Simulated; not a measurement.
# PbVO3, ωPBEh: a self-consistent calculation at fixed positions

Program: an electronic-structure code (development build), plane waves with its own PAW datasets. The cell matches entry 4004041 of the Crystallography Open Database, at 1.028 times its volume per atom.

## Input

Lengths are in Å, energies in eV and positions fractional. Keys for the starting density, mixing and convergence are left out.

```yaml
crystal:
  lattice:
    - [3.83799747, 0.0, 0.0]
    - [0.0, 3.83799747, 0.0]
    - [0.0, 0.0, 4.69232324]
  atoms:
    - { symbol: Pb, position: [0.0, 0.0, 0.0] }
    - { symbol: V, position: [0.5, 0.5, 0.5677], spin: 2.0 }
    - { symbol: O, position: [0.5, 0.5, 0.2087] }
    - { symbol: O, position: [0.5, 0.0, 0.6919] }
    - { symbol: O, position: [0.0, 0.5, 0.6919] }
kpoints:
  mp_grid: { grid: [3, 3, 2], shift: [0, 0, 0] }
magnetization:
  spin_polarized: true
scf:
  occupations: { method: cold, width: 0.0414 }
hamiltonian:
  pseudopotentials: { kind: paw }
  xc: wpbeh
basis:
  ecutwfc: 420
```

## Result

The hybrid ran on the mesh above. Its free energy and density were then corrected to a 5×5×4 mesh, by adding the change that a PBE run showed between the two meshes.

- Free energy: -16514.6426 eV per cell, -3302.9285 eV per atom (its zero depends on the PAW datasets)
- Valence electrons: 45
- k-points at the start of the run: 6
- Spin: collinear
- Total spin moment of the cell: about 1.0 μB

Electrons near each atom are the smooth valence density's integral over a sphere (radii in Å: Pb 1.40, V 1.40, O 0.95). The spheres may overlap, only waves up to 11 Å⁻¹ are summed, and the values aren't ionic charges. The spin moments are the program's own, from other spheres that don't overlap.

| Atom | Electrons | Spin moment, μB |
|---|---|---|
| Pb 1 | 11.87 | 0.00 |
| V 2 | 13.17 | 0.74 |
| O 3 | 5.70 | -0.08 |
| O 4 | 5.73 | 0.01 |
| O 5 | 5.73 | 0.01 |

Long-wave Fourier components of the smooth valence density, as its integral over the cell times exp(-iG·r), in electrons:

| h k l | d, Å | Re | Im |
|---|---|---|---|
| 0 0 1 | 4.692 | -1.58 | 9.10 |
| 0 1 0 | 3.838 | -5.24 | 0.00 |
| 1 0 0 | 3.838 | -5.24 | 0.00 |
| 0 1 1 | 2.971 | 13.7 | 0.96 |
| 0 1 -1 | 2.971 | 13.7 | -0.96 |
| 1 0 1 | 2.971 | 13.7 | 0.96 |
| 1 0 -1 | 2.971 | 13.7 | -0.96 |
| 1 1 0 | 2.714 | 9.97 | 0.00 |
| 1 -1 0 | 2.714 | 9.97 | 0.00 |
| 1 1 1 | 2.349 | 3.04 | -7.80 |
| 1 1 -1 | 2.349 | 3.04 | 7.80 |
| 1 -1 1 | 2.349 | 3.04 | -7.80 |
| 1 -1 -1 | 2.349 | 3.04 | 7.80 |
| 0 0 2 | 2.346 | 1.28 | -11.9 |

This state isn't known to be the ground state. A hybrid can settle in a wrong state on a partly filled d or f shell, so these values are doubtful.
